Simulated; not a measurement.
# TiGa3, PBE +U with spin-orbit coupling: a self-consistent calculation at fixed positions

Program: an electronic-structure code (development build), plane waves with its own PAW datasets. The cell matches entry 1522707 of the Crystallography Open Database, at 0.976 times its volume per atom.

## Input

Lengths are in Å, energies in eV and positions fractional. Keys for the starting density, mixing and convergence are left out.

```yaml
crystal:
  lattice:
    - [0.0, 3.758924, 0.0]
    - [3.758924, 0.0, 0.0]
    - [1.879462, 1.879462, -4.332335]
  atoms:
    - { symbol: Ti, position: [0.0, 0.0, 0.0], spin: 1, spin_axis: [0.36978, 0.36978, -0.85237] }
    - { symbol: Ga, position: [0.5, 0.5, 0.0] }
    - { symbol: Ga, position: [0.75, 0.25, 0.5] }
    - { symbol: Ga, position: [0.25, 0.75, 0.5] }
kpoints:
  mp_grid: { grid: [5, 5, 4], shift: [0.0, 0.0, 0.0] }
magnetization:
  noncollinear: true
  spin_orbit: true
scf:
  occupations: { method: cold, width: 0.0363 }
hamiltonian:
  pseudopotentials: { kind: paw_fr }
  xc: pbe
  hubbard:
    projectors: all-electron-ortho-atomic
    sites: [{ species: Ti, l: d, u_eff: 5.28 }]
basis:
  ecutwfc: 420
```

## Result

- Free energy: -13845.3106 eV per cell, -3461.3276 eV per atom (its zero depends on the PAW datasets)
- Energy extrapolated to zero smearing: -13845.3106 eV per cell
- Valence electrons: 51
- k-points at the start of the run: 33
- Spin: spinor wavefunctions
- Total spin moment of the cell: about (0.7, 0.7, 0.1) μB

Electrons near each atom are the smooth valence density's integral over a sphere (radii in Å: Ti 1.40, Ga 1.40). The spheres may overlap, only waves up to 11 Å⁻¹ are summed, and the values aren't ionic charges. The spin moments are the program's own, under a smooth weight round each atom that overlaps its neighbours', so an atom can show some of a neighbour's spin and they needn't add up to the total.

| Atom | Electrons | Spin moment (x, y, z), μB |
|---|---|---|
| Ti 1 | 10.95 | 0.77, 0.77, 0.13 |
| Ga 2 | 12.24 | -0.04, -0.04, -0.01 |
| Ga 3 | 12.27 | -0.04, -0.04, -0.01 |
| Ga 4 | 12.27 | -0.04, -0.04, -0.01 |

Eigenvalues of the Hubbard occupation matrices (spin and orbital together):

- Ti 1 3d: 0.11 0.12 0.12 0.14 0.14 0.20 0.26 0.61 0.61 0.64

Long-wave Fourier components of the smooth valence density, as its integral over the cell times exp(-iG·r), in electrons:

| h k l | d, Å | Re | Im |
|---|---|---|---|
| 0 0 1 | 4.332 | -1.50 | 0.00 |
| 0 1 0 | 3.448 | -1.68 | 0.00 |
| 0 1 1 | 3.448 | -1.68 | 0.00 |
| 1 0 0 | 3.448 | -1.68 | 0.00 |
| 1 0 1 | 3.448 | -1.68 | 0.00 |
| 1 1 1 | 2.658 | -1.93 | 0.00 |
| 1 -1 0 | 2.658 | -1.92 | 0.00 |
| 0 1 2 | 2.290 | -2.04 | 0.00 |
| 0 1 -1 | 2.290 | -2.04 | 0.00 |
| 1 0 2 | 2.290 | -2.04 | 0.00 |
| 1 0 -1 | 2.290 | -2.04 | 0.00 |
| 1 1 0 | 2.266 | 28.3 | 0.00 |
| 1 1 2 | 2.266 | 28.3 | 0.00 |
| 1 -1 1 | 2.266 | 28.3 | 0.00 |

This state isn't known to be the ground state.
